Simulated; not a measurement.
# Sb4Hf4Pd4, r2SCAN: a self-consistent calculation at fixed positions

Program: an electronic-structure code (development build), plane waves with its own PAW datasets. The cell is a known structure type with other elements put in, at an estimated volume. It was generated, and needn't be a real material.

## Input

Lengths are in Å, energies in eV and positions fractional. Keys for the starting density, mixing and convergence are left out.

```yaml
crystal:
  lattice:
    - [6.905221, 0.0, 0.0]
    - [0.0, 4.346418, 0.0]
    - [0.0, 0.0, 7.975358]
  atoms:
    - { symbol: Sb, position: [0.2584, 0.25, 0.109] }
    - { symbol: Sb, position: [0.2416, 0.75, 0.609] }
    - { symbol: Sb, position: [0.7584, 0.25, 0.391] }
    - { symbol: Sb, position: [0.7416, 0.75, 0.891] }
    - { symbol: Hf, position: [0.5201, 0.25, 0.6983] }
    - { symbol: Hf, position: [0.9799, 0.75, 0.1983] }
    - { symbol: Hf, position: [0.0201, 0.25, 0.8017] }
    - { symbol: Hf, position: [0.4799, 0.75, 0.3017] }
    - { symbol: Pd, position: [0.6549, 0.25, 0.068] }
    - { symbol: Pd, position: [0.8451, 0.75, 0.568] }
    - { symbol: Pd, position: [0.1549, 0.25, 0.432] }
    - { symbol: Pd, position: [0.3451, 0.75, 0.932] }
kpoints:
  mp_grid: { grid: [3, 4, 3], shift: [0.5, 0.0, 0.5] }
magnetization:
  spin_polarized: false
scf:
  occupations: { method: methfessel_paxton, width: 0.0455 }
  lower_state_search: "off"
hamiltonian:
  pseudopotentials: { kind: paw }
  xc: r2scan
basis:
  ecutwfc: 500
```

## Result

- Free energy: -116879.1002 eV per cell, -9739.9250 eV per atom (its zero depends on the PAW datasets)
- Energy extrapolated to zero smearing: -116879.1001 eV per cell
- Valence electrons: 236
- k-points at the start of the run: 12
- Spin: not polarised

Electrons near each atom are the smooth valence density's integral over a sphere (radii in Å: Sb 1.40, Hf 1.40, Pd 1.40). The spheres may overlap, only waves up to 11 Å⁻¹ are summed, and the values aren't ionic charges.

| Atom | Electrons |
|---|---|
| Sb 1 | 13.39 |
| Sb 2 | 13.39 |
| Sb 3 | 13.39 |
| Sb 4 | 13.39 |
| Hf 5 | 23.80 |
| Hf 6 | 23.80 |
| Hf 7 | 23.80 |
| Hf 8 | 23.80 |
| Pd 9 | 17.48 |
| Pd 10 | 17.48 |
| Pd 11 | 17.48 |
| Pd 12 | 17.48 |

Long-wave Fourier components of the smooth valence density, as its integral over the cell times exp(-iG·r), in electrons:

| h k l | d, Å | Re | Im |
|---|---|---|---|
| 1 0 1 | 5.220 | -5.43 | 0.00 |
| 1 0 -1 | 5.220 | -5.43 | 0.00 |
| 0 0 2 | 3.988 | -19.1 | 0.00 |
| 0 1 1 | 3.817 | 25.9 | 0.00 |
| 0 1 -1 | 3.817 | -25.9 | 0.00 |
| 1 0 2 | 3.453 | -0.67 | 0.00 |
| 1 0 -2 | 3.453 | 0.67 | 0.00 |
| 2 0 0 | 3.453 | 14.5 | 0.00 |
| 1 1 1 | 3.340 | 5.16 | 0.00 |
| 1 1 -1 | 3.340 | 5.16 | 0.00 |
| 1 -1 1 | 3.340 | -5.16 | 0.00 |
| 1 -1 -1 | 3.340 | -5.16 | 0.00 |
| 2 0 1 | 3.168 | 0.59 | 0.00 |
| 2 0 -1 | 3.168 | -0.59 | 0.00 |

This state isn't known to be the ground state.
